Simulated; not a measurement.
# AuGa2Ru4, r2SCAN: a self-consistent calculation at fixed positions

Program: an electronic-structure code (development build), plane waves with its own PAW datasets. The cell is a known structure type with other elements put in, then strained and with its atoms displaced. It was generated, and needn't be a real material.

## Input

Lengths are in Å, energies in eV and positions fractional. Keys for the starting density, mixing and convergence are left out.

```yaml
crystal:
  lattice:
    - [-0.002189, 5.16785, -0.000775]
    - [5.167997, -0.002189, -0.001211]
    - [2.584029, 2.583551, -4.799744]
  atoms:
    - { symbol: Au, position: [0.995579, 0.017471, 0.000275] }
    - { symbol: Ga, position: [0.478357, 0.515162, 0.990637] }
    - { symbol: Ga, position: [0.7498, 0.242174, 0.50993] }
    - { symbol: Ru, position: [0.406707, 0.411345, 0.710904] }
    - { symbol: Ru, position: [0.541545, 0.113841, 0.306695] }
    - { symbol: Ru, position: [0.864368, 0.871194, 0.722732] }
    - { symbol: Ru, position: [0.107854, 0.567905, 0.31887] }
kpoints:
  mp_grid: { grid: [4, 4, 4], shift: [0.0, 0.0, 0.0] }
magnetization:
  spin_polarized: false
scf:
  occupations: { method: gaussian, width: 0.0415 }
  lower_state_search: "off"
hamiltonian:
  pseudopotentials: { kind: paw }
  xc: r2scan
basis:
  ecutwfc: 500
```

## Result

- Free energy: -44292.8220 eV per cell, -6327.5460 eV per atom (its zero depends on the PAW datasets)
- Energy extrapolated to zero smearing: -44292.8159 eV per cell
- Valence electrons: 109
- k-points at the start of the run: 36
- Spin: not polarised

Electrons near each atom are the smooth valence density's integral over a sphere (radii in Å: Au 1.40, Ga 1.40, Ru 1.40). The spheres may overlap, only waves up to 11 Å⁻¹ are summed, and the values aren't ionic charges.

| Atom | Electrons |
|---|---|
| Au 1 | 18.14 |
| Ga 2 | 13.38 |
| Ga 3 | 14.22 |
| Ru 4 | 15.51 |
| Ru 5 | 15.14 |
| Ru 6 | 15.49 |
| Ru 7 | 15.42 |

Long-wave Fourier components of the smooth valence density, as its integral over the cell times exp(-iG·r), in electrons:

| h k l | d, Å | Re | Im |
|---|---|---|---|
| 0 0 1 | 4.799 | 0.17 | 2.75 |
| 0 1 1 | 4.551 | 1.37 | 10.1 |
| 1 0 1 | 4.551 | -1.71 | -9.88 |
| 1 0 0 | 4.550 | -0.25 | 7.75 |
| 0 1 0 | 4.549 | 0.74 | -12.1 |
| 1 -1 0 | 3.656 | 14.6 | 3.33 |
| 1 1 1 | 3.653 | 13.6 | 2.16 |
| 1 -1 -1 | 2.908 | 34.3 | -30.9 |
| 1 -1 1 | 2.908 | 29.2 | 37.9 |
| 1 1 2 | 2.907 | 28.8 | -36.1 |
| 1 1 0 | 2.906 | 22.7 | 33.9 |
| 0 1 2 | 2.721 | 3.30 | -10.2 |
| 1 0 2 | 2.720 | 9.00 | 7.73 |
| 1 0 -1 | 2.720 | 8.13 | -7.69 |

This state isn't known to be the ground state.
